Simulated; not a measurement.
# Co6Yb2B4, LDA: a self-consistent calculation at fixed positions

Program: an electronic-structure code (development build), plane waves with its own PAW datasets. The cell is strained, with displaced atoms. It was generated, and needn't be a real material.

## Input

Lengths are in Å, energies in eV and positions fractional. Keys for the starting density, mixing and convergence are left out.

```yaml
crystal:
  lattice:
    - [4.993441, -0.107424, -0.042045]
    - [-2.589753, 4.300159, 0.031214]
    - [-0.050944, 0.014259, 6.428998]
  atoms:
    - { symbol: Co, position: [0.534605, 0.017289, 0.225622] }
    - { symbol: Co, position: [0.531926, 0.023972, 0.736916] }
    - { symbol: Co, position: [0.501568, 0.528891, 0.241767] }
    - { symbol: Co, position: [0.513287, 0.542804, 0.728457] }
    - { symbol: Co, position: [0.978596, 0.506358, 0.253129] }
    - { symbol: Co, position: [0.983838, 0.51938, 0.752324] }
    - { symbol: Yb, position: [0.987963, 0.005527, 0.977666] }
    - { symbol: Yb, position: [0.970128, 0.968148, 0.490557] }
    - { symbol: B, position: [0.334751, 0.68995, 0.999303] }
    - { symbol: B, position: [0.316474, 0.661951, 0.486108] }
    - { symbol: B, position: [0.632557, 0.311977, 0.012406] }
    - { symbol: B, position: [0.642488, 0.317229, 0.506423] }
kpoints:
  mp_grid: { grid: [4, 4, 3], shift: [0.5, 0.5, 0.0] }
magnetization:
  spin_polarized: false
scf:
  occupations: { method: fermi_dirac }
  lower_state_search: "off"
hamiltonian:
  pseudopotentials: { kind: paw }
  xc: lda
basis:
  ecutwfc: 420
```

## Result

- Free energy: -58100.8939 eV per cell, -4841.7412 eV per atom (its zero depends on the PAW datasets)
- Energy extrapolated to zero smearing: -58100.6123 eV per cell
- Valence electrons: 162
- k-points at the start of the run: 24
- Spin: not polarised

Electrons near each atom are the smooth valence density's integral over a sphere (radii in Å: Co 1.39, Yb 1.40, B 1.15). The spheres may overlap, only waves up to 11 Å⁻¹ are summed, and the values aren't ionic charges.

| Atom | Electrons |
|---|---|
| Co 1 | 17.48 |
| Co 2 | 17.35 |
| Co 3 | 17.21 |
| Co 4 | 17.19 |
| Co 5 | 17.27 |
| Co 6 | 17.19 |
| Yb 7 | 22.21 |
| Yb 8 | 22.28 |
| B 9 | 2.84 |
| B 10 | 2.84 |
| B 11 | 2.96 |
| B 12 | 2.91 |

Long-wave Fourier components of the smooth valence density, as its integral over the cell times exp(-iG·r), in electrons:

| h k l | d, Å | Re | Im |
|---|---|---|---|
| 0 0 1 | 6.428 | -0.46 | 1.45 |
| 1 -1 0 | 4.385 | 5.85 | 3.30 |
| 0 1 0 | 4.243 | 6.67 | 8.16 |
| 1 0 0 | 4.222 | 5.46 | 15.4 |
| 1 -1 -1 | 3.650 | -3.40 | 0.72 |
| 1 -1 1 | 3.595 | -1.27 | 3.45 |
| 0 1 1 | 3.548 | 1.35 | -2.41 |
| 1 0 -1 | 3.548 | 0.41 | -3.55 |
| 0 1 -1 | 3.535 | 3.97 | -6.55 |
| 1 0 1 | 3.510 | -0.45 | -0.32 |
| 0 0 2 | 3.214 | -37.6 | -3.44 |
| 1 -1 -2 | 2.613 | 49.4 | -6.32 |
| 1 -1 2 | 2.572 | 50.0 | 6.20 |
| 1 0 -2 | 2.572 | 46.9 | -21.2 |

This state isn't known to be the ground state.
